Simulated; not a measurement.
# S, PBE: a self-consistent calculation at fixed positions

Program: an electronic-structure code (development build), plane waves with its own PAW datasets. The system is an isolated atom, molecule or cluster in a periodic box.

## Input

Lengths are in Å, energies in eV and positions fractional. Keys for the starting density, mixing and convergence are left out.

```yaml
crystal:
  lattice:
    - [9.329141, 0.0, 0.0]
    - [0.0, 5.398304, 0.0]
    - [0.0, 0.0, 6.285142]
  atoms:
    - { symbol: S, position: [0.619194, 0.575517, 0.962608] }
kpoints:
  mp_grid: { grid: [1, 1, 1], shift: [0.0, 0.0, 0.0] }
magnetization:
  spin_polarized: false
scf:
  occupations: { method: fermi_dirac }
  lower_state_search: "off"
hamiltonian:
  pseudopotentials: { kind: paw }
  xc: pbe
basis:
  ecutwfc: 420
```

## Result

- Free energy: -898.2602 eV per cell, -898.2602 eV per atom (its zero depends on the PAW datasets)
- Energy extrapolated to zero smearing: -898.0697 eV per cell
- Valence electrons: 6
- k-points at the start of the run: 1
- Spin: not polarised

Electrons near each atom are the smooth valence density's integral over a sphere (radii in Å: S 1.32). The spheres may overlap, only waves up to 11 Å⁻¹ are summed, and the values aren't ionic charges.

| Atom | Electrons |
|---|---|
| S 1 | 4.71 |

Long-wave Fourier components of the smooth valence density, as its integral over the cell times exp(-iG·r), in electrons:

| h k l | d, Å | Re | Im |
|---|---|---|---|
| 1 0 0 | 9.329 | -3.99 | 3.71 |
| 0 0 1 | 6.285 | 4.74 | 1.13 |
| 0 1 0 | 5.398 | -4.06 | 2.08 |
| 1 0 1 | 5.213 | -3.86 | 2.18 |
| 1 0 -1 | 5.213 | -2.46 | 3.69 |
| 1 1 0 | 4.672 | 1.41 | -3.91 |
| 1 -1 0 | 4.672 | 4.00 | -1.13 |
| 2 0 0 | 4.665 | 0.30 | -4.10 |
| 0 1 1 | 4.095 | -3.63 | 0.89 |
| 0 1 -1 | 4.095 | -2.83 | 2.43 |
| 1 1 1 | 3.750 | 1.87 | -2.85 |
| 1 1 -1 | 3.750 | 0.38 | -3.38 |
| 1 -1 1 | 3.750 | 3.40 | -0.13 |
| 1 -1 -1 | 3.750 | 2.97 | -1.66 |

This state isn't known to be the ground state.
